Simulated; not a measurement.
# Be15O16, PBE +U: a self-consistent calculation at fixed positions

Program: an electronic-structure code (development build), plane waves with its own PAW datasets. The cell is a crystal's, with a point defect. It was generated, and needn't be a real material.

## Input

Lengths are in Å, energies in eV and positions fractional. Keys for the starting density, mixing and convergence are left out.

```yaml
crystal:
  lattice:
    - [5.34630051, 0.0, 0.0]
    - [-2.67315026, 4.63003206, 0.0]
    - [0.0, 0.0, 8.63427532]
  atoms:
    - { symbol: Be, position: [0.166666667, 0.833333333, 0.5] }
    - { symbol: Be, position: [0.148885612, 0.324887606, 0.006454523] }
    - { symbol: Be, position: [0.166666667, 0.333333333, 0.5] }
    - { symbol: Be, position: [0.682316279, 0.841969769, 0.003135026] }
    - { symbol: Be, position: [0.666666667, 0.833333333, 0.5] }
    - { symbol: Be, position: [0.682316279, 0.34034651, 0.003135026] }
    - { symbol: Be, position: [0.666666667, 0.333333333, 0.5] }
    - { symbol: Be, position: [0.333333333, 0.666666667, 0.25] }
    - { symbol: Be, position: [0.332795496, 0.667204504, 0.741046081] }
    - { symbol: Be, position: [0.333333333, 0.166666667, 0.25] }
    - { symbol: Be, position: [0.332795496, 0.165590991, 0.741046081] }
    - { symbol: Be, position: [0.833333333, 0.666666667, 0.25] }
    - { symbol: Be, position: [0.833333333, 0.666666667, 0.75] }
    - { symbol: Be, position: [0.833333333, 0.166666667, 0.25] }
    - { symbol: Be, position: [0.833333333, 0.166666667, 0.75] }
    - { symbol: O, position: [0.166666667, 0.833333333, 0.202113035] }
    - { symbol: O, position: [0.166666667, 0.833333333, 0.6895] }
    - { symbol: O, position: [0.166666667, 0.333333333, 0.1895] }
    - { symbol: O, position: [0.166666667, 0.333333333, 0.6895] }
    - { symbol: O, position: [0.666666667, 0.833333333, 0.1895] }
    - { symbol: O, position: [0.666666667, 0.833333333, 0.6895] }
    - { symbol: O, position: [0.666666667, 0.333333333, 0.1895] }
    - { symbol: O, position: [0.666666667, 0.333333333, 0.6895] }
    - { symbol: O, position: [0.333333333, 0.666666667, 0.4395] }
    - { symbol: O, position: [0.344473189, 0.655526811, 0.935456232] }
    - { symbol: O, position: [0.333333333, 0.166666667, 0.4395] }
    - { symbol: O, position: [0.344473189, 0.188946379, 0.935456232] }
    - { symbol: O, position: [0.833333333, 0.666666667, 0.4395] }
    - { symbol: O, position: [0.811053621, 0.655526811, 0.935456232] }
    - { symbol: O, position: [0.833333333, 0.166666667, 0.4395] }
    - { symbol: O, position: [0.833333333, 0.166666667, 0.9395] }
kpoints:
  mp_grid: { grid: [4, 4, 2], shift: [0.0, 0.0, 0.5] }
magnetization:
  spin_polarized: true
  initial_magnetization: 2.0
scf:
  occupations: { method: gaussian, width: 0.036 }
hamiltonian:
  pseudopotentials: { kind: paw }
  xc: pbe
  hubbard:
    projectors: all-electron-ortho-atomic
    sites: [{ species: O, l: p, u_eff: 8.6 }]
basis:
  ecutwfc: 420
```

## Result

- Free energy: -10483.4759 eV per cell, -338.1766 eV per atom (its zero depends on the PAW datasets)
- Energy extrapolated to zero smearing: -10483.4759 eV per cell
- Valence electrons: 126
- k-points at the start of the run: 16
- Spin: collinear
- Total spin moment of the cell: about 0.0 μB

Electrons near each atom are the smooth valence density's integral over a sphere (radii in Å: Be 1.31, O 0.95). The spheres may overlap, only waves up to 11 Å⁻¹ are summed, and the values aren't ionic charges. The spin moments are the program's own, from other spheres that don't overlap.

| Atom | Electrons | Spin moment, μB |
|---|---|---|
| Be 1 | 4.64 | 0.00 |
| Be 2 | 4.80 | 0.00 |
| Be 3 | 4.65 | 0.00 |
| Be 4 | 4.84 | 0.00 |
| Be 5 | 4.65 | 0.00 |
| Be 6 | 4.84 | 0.00 |
| Be 7 | 4.65 | 0.00 |
| Be 8 | 4.75 | 0.00 |
| Be 9 | 4.72 | 0.00 |
| Be 10 | 4.75 | 0.00 |
| Be 11 | 4.72 | 0.00 |
| Be 12 | 4.75 | 0.00 |
| Be 13 | 4.76 | 0.00 |
| Be 14 | 4.64 | 0.00 |
| Be 15 | 4.63 | 0.00 |
| O 16 | 6.00 | 0.00 |
| O 17 | 6.06 | 0.00 |
| O 18 | 6.06 | 0.00 |
| O 19 | 6.06 | 0.00 |
| O 20 | 6.05 | 0.00 |
| O 21 | 6.06 | 0.00 |
| O 22 | 6.05 | 0.00 |
| O 23 | 6.06 | 0.00 |
| O 24 | 6.05 | 0.00 |
| O 25 | 5.61 | 0.69 |
| O 26 | 6.05 | 0.00 |
| O 27 | 5.61 | -0.69 |
| O 28 | 6.05 | 0.00 |
| O 29 | 6.00 | 0.00 |
| O 30 | 6.05 | 0.00 |
| O 31 | 6.08 | 0.00 |

Long-wave Fourier components of the smooth valence density, as its integral over the cell times exp(-iG·r), in electrons:

| h k l | d, Å | Re | Im |
|---|---|---|---|
| 0 0 1 | 8.634 | -2.61 | -0.13 |
| 1 -1 0 | 4.630 | 1.72 | 1.44 |
| 0 1 0 | 4.630 | -1.72 | -1.44 |
| 1 0 0 | 4.630 | -1.23 | 2.21 |
| 0 0 2 | 4.317 | -2.45 | 0.47 |
| 1 -1 1 | 4.080 | 1.40 | 2.39 |
| 1 -1 -1 | 4.080 | 2.05 | 1.07 |
| 0 1 1 | 4.080 | -1.41 | -2.39 |
| 0 1 -1 | 4.080 | -2.05 | -1.07 |
| 1 0 1 | 4.080 | -1.78 | 1.91 |
| 1 0 -1 | 4.080 | -0.60 | 3.03 |
| 1 -1 2 | 3.158 | 1.50 | 2.14 |
| 1 -1 -2 | 3.158 | 1.04 | 0.93 |
| 0 1 2 | 3.158 | -1.50 | -2.14 |

This state isn't known to be the ground state.
